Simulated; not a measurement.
# GaO6C3H3, r2SCAN: a self-consistent calculation at fixed positions

Program: an electronic-structure code (development build), plane waves with its own PAW datasets. The cell is a known structure type with other elements put in, at an estimated volume. It was generated, and needn't be a real material.

## Input

Lengths are in Å, energies in eV and positions fractional. Keys for the starting density, mixing and convergence are left out.

```yaml
crystal:
  lattice:
    - [5.096829, 2.942659, 1.30777]
    - [-5.096829, 2.942659, 1.30777]
    - [0.0, -5.885309, 1.30777]
  atoms:
    - { symbol: Ga, position: [0.1538, 0.1538, 0.1538] }
    - { symbol: O, position: [0.7415, 0.4871, 0.7415] }
    - { symbol: O, position: [0.7415, 0.7415, 0.4871] }
    - { symbol: O, position: [0.4871, 0.7415, 0.7415] }
    - { symbol: O, position: [0.0354, 0.4407, 0.0354] }
    - { symbol: O, position: [0.0354, 0.0354, 0.4407] }
    - { symbol: O, position: [0.4407, 0.0354, 0.0354] }
    - { symbol: C, position: [0.7688, 0.3094, 0.7688] }
    - { symbol: C, position: [0.7688, 0.7688, 0.3094] }
    - { symbol: C, position: [0.3094, 0.7688, 0.7688] }
    - { symbol: H, position: [0.556, 0.045, 0.556] }
    - { symbol: H, position: [0.556, 0.556, 0.045] }
    - { symbol: H, position: [0.045, 0.556, 0.556] }
kpoints:
  mp_grid: { grid: [5, 5, 5], shift: [0.0, 0.0, 0.0] }
magnetization:
  spin_polarized: false
scf:
  occupations: { method: fermi_dirac }
  lower_state_search: "off"
hamiltonian:
  pseudopotentials: { kind: paw }
  xc: r2scan
basis:
  ecutwfc: 500
```

## Result

- Free energy: -7997.6718 eV per cell, -615.2055 eV per atom (its zero depends on the PAW datasets)
- Energy extrapolated to zero smearing: -7997.6705 eV per cell
- Valence electrons: 64
- k-points at the start of the run: 19
- Spin: not polarised

Electrons near each atom are the smooth valence density's integral over a sphere (radii in Å: Ga 1.40, O 0.95, C 1.06, H 0.66). The spheres may overlap, only waves up to 11 Å⁻¹ are summed, and the values aren't ionic charges.

| Atom | Electrons |
|---|---|
| Ga 1 | 11.22 |
| O 2 | 6.02 |
| O 3 | 6.02 |
| O 4 | 6.02 |
| O 5 | 6.08 |
| O 6 | 6.08 |
| O 7 | 6.08 |
| C 8 | 6.30 |
| C 9 | 6.30 |
| C 10 | 6.30 |
| H 11 | 1.09 |
| H 12 | 1.09 |
| H 13 | 1.09 |

Long-wave Fourier components of the smooth valence density, as its integral over the cell times exp(-iG·r), in electrons:

| h k l | d, Å | Re | Im |
|---|---|---|---|
| 0 1 -1 | 5.097 | 8.74 | 0.00 |
| 1 0 -1 | 5.097 | 8.74 | 0.00 |
| 1 -1 0 | 5.097 | 8.74 | 0.00 |
| 0 0 1 | 3.585 | 3.99 | 0.44 |
| 0 1 0 | 3.585 | 3.99 | 0.44 |
| 1 0 0 | 3.585 | 3.99 | 0.44 |
| 1 -2 1 | 2.943 | -4.54 | 1.75 |
| 2 -1 -1 | 2.943 | -4.54 | -1.75 |
| 1 1 -2 | 2.943 | -4.54 | 1.75 |
| 1 -1 1 | 2.932 | -9.76 | -14.3 |
| 1 -1 -1 | 2.932 | -9.76 | 14.3 |
| 1 1 -1 | 2.932 | -9.76 | -14.3 |
| 0 2 -2 | 2.548 | 17.8 | 0.00 |
| 2 0 -2 | 2.548 | 17.8 | 0.00 |

This state isn't known to be the ground state.
